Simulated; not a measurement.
# RhO3Ba, PBE +U with spin-orbit coupling: a self-consistent calculation at fixed positions

Program: an electronic-structure code (development build), plane waves with its own PAW datasets. The cell is a known structure type with other elements put in, at an estimated volume. It was generated, and needn't be a real material.

## Input

Lengths are in Å, energies in eV and positions fractional. Keys for the starting density, mixing and convergence are left out.

```yaml
crystal:
  lattice:
    - [3.9707928, 0.0, 0.0]
    - [0.0, 3.9707928, 0.0]
    - [0.0, 0.0, 3.9707928]
  atoms:
    - { symbol: Rh, position: [0.0, 0.0, 0.0] }
    - { symbol: O, position: [0.5, 0.0, 0.0] }
    - { symbol: O, position: [0.0, 0.5, 0.0] }
    - { symbol: O, position: [0.0, 0.0, 0.5] }
    - { symbol: Ba, position: [0.5, 0.5, 0.5] }
kpoints:
  mp_grid: { grid: [5, 5, 5], shift: [0.0, 0.0, 0.0] }
magnetization:
  noncollinear: true
  spin_orbit: true
scf:
  occupations: { method: fermi_dirac }
hamiltonian:
  pseudopotentials: { kind: paw_fr }
  xc: pbe
  hubbard:
    projectors: all-electron-ortho-atomic
    sites: [{ species: Rh, l: d, u_eff: 2.23 }]
basis:
  ecutwfc: 420
```

## Result

- Free energy: -14059.8297 eV per cell, -2811.9659 eV per atom (its zero depends on the PAW datasets)
- Energy extrapolated to zero smearing: -14059.7525 eV per cell
- Valence electrons: 45
- k-points at the start of the run: 10
- Spin: spinor wavefunctions, with every site's spin moment under 0.01 μB

Electrons near each atom are the smooth valence density's integral over a sphere (radii in Å: Rh 1.40, O 0.95, Ba 1.40). The spheres may overlap, only waves up to 11 Å⁻¹ are summed, and the values aren't ionic charges.

| Atom | Electrons |
|---|---|
| Rh 1 | 16.87 |
| O 2 | 5.69 |
| O 3 | 5.69 |
| O 4 | 5.69 |
| Ba 5 | 7.44 |

Eigenvalues of the Hubbard occupation matrices (spin and orbital together):

- Rh 1 4d: 0.47 0.47 0.47 0.47 0.87 0.87 0.94 0.94 0.94 0.94

Long-wave Fourier components of the smooth valence density, as the integral over the cell of the density times exp(-iG·r), in electrons:

| h k l | d, Å | Re | Im |
|---|---|---|---|
| 0 0 1 | 3.971 | 12.5 | 0.00 |
| 0 1 0 | 3.971 | 12.5 | 0.00 |
| 1 0 0 | 3.971 | 12.5 | 0.00 |
| 0 1 1 | 2.808 | 8.64 | 0.00 |
| 0 1 -1 | 2.808 | 8.64 | 0.00 |
| 1 0 1 | 2.808 | 8.64 | 0.00 |
| 1 0 -1 | 2.808 | 8.64 | 0.00 |
| 1 1 0 | 2.808 | 8.64 | 0.00 |
| 1 -1 0 | 2.808 | 8.64 | 0.00 |
| 1 1 1 | 2.292 | -4.39 | 0.00 |
| 1 1 -1 | 2.292 | -4.39 | 0.00 |
| 1 -1 1 | 2.292 | -4.39 | 0.00 |
| 1 -1 -1 | 2.292 | -4.39 | 0.00 |
| 0 0 2 | 1.985 | 16.3 | 0.00 |

A later search on this cell and these settings reached a state 2.4 meV per atom lower, so the state above isn't the ground state.
